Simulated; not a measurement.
# BaEr2RuO5, PBE: a self-consistent calculation at fixed positions

Program: an electronic-structure code (development build), plane waves with its own PAW datasets. The cell is disordered. It was generated, and needn't be a real material.

## Input

Lengths are in Å, energies in eV and positions fractional. Keys for the starting density, mixing and convergence are left out.

```yaml
crystal:
  lattice:
    - [5.586861, -0.488037, -0.042128]
    - [1.189503, 4.23169, 1.173074]
    - [-1.065852, -0.134291, 5.552842]
  atoms:
    - { symbol: Ba, position: [0.87669, 0.242188, 0.401639] }
    - { symbol: Er, position: [0.019786, 0.902444, 0.97367] }
    - { symbol: Er, position: [0.455605, 0.094071, 0.706966] }
    - { symbol: Ru, position: [0.3229, 0.311507, 0.113068] }
    - { symbol: O, position: [0.658283, 0.642573, 0.012673] }
    - { symbol: O, position: [0.051304, 0.562788, 0.689965] }
    - { symbol: O, position: [0.090818, 0.690957, 0.40851] }
    - { symbol: O, position: [0.758605, 0.801581, 0.239734] }
    - { symbol: O, position: [0.532225, 0.908527, 0.360939] }
kpoints:
  mp_grid: { grid: [4, 4, 4], shift: [0.0, 0.0, 0.5] }
magnetization:
  spin_polarized: false
scf:
  occupations: { method: fermi_dirac }
  lower_state_search: "off"
hamiltonian:
  pseudopotentials: { kind: paw }
  xc: pbe
basis:
  ecutwfc: 420
```

## Result

- Free energy: -38827.9535 eV per cell, -4314.2171 eV per atom (its zero depends on the PAW datasets)
- Energy extrapolated to zero smearing: -38827.4000 eV per cell
- Valence electrons: 100
- k-points at the start of the run: 32
- Spin: not polarised

Electrons near each atom are the smooth valence density's integral over a sphere (radii in Å: Ba 1.40, Er 1.40, Ru 1.40, O 0.95). The spheres may overlap, only waves up to 11 Å⁻¹ are summed, and the values aren't ionic charges.

| Atom | Electrons |
|---|---|
| Ba 1 | 7.64 |
| Er 2 | 20.22 |
| Er 3 | 20.11 |
| Ru 4 | 15.09 |
| O 5 | 5.54 |
| O 6 | 5.51 |
| O 7 | 5.55 |
| O 8 | 5.61 |
| O 9 | 5.58 |

Long-wave Fourier components of the smooth valence density, as its integral over the cell times exp(-iG·r), in electrons:

| h k l | d, Å | Re | Im |
|---|---|---|---|
| 0 0 1 | 5.409 | 14.0 | 0.42 |
| 1 0 0 | 5.367 | 1.35 | -8.51 |
| 0 1 0 | 4.364 | 20.5 | 1.52 |
| 1 0 -1 | 4.350 | 2.94 | 0.46 |
| 0 1 1 | 3.842 | 8.87 | 16.1 |
| 1 1 0 | 3.824 | -18.8 | 21.5 |
| 1 0 1 | 3.431 | 14.2 | -9.53 |
| 1 1 1 | 3.168 | 8.51 | 0.31 |
| 1 -1 -1 | 3.083 | 18.3 | 7.00 |
| 1 1 -1 | 3.079 | 13.4 | 10.5 |
| 0 1 -1 | 3.076 | -1.84 | -4.72 |
| 1 -1 0 | 3.071 | 6.34 | -18.4 |
| 0 0 2 | 2.704 | 1.58 | -4.63 |
| 2 0 0 | 2.684 | 22.4 | 2.57 |

This state isn't known to be the ground state.
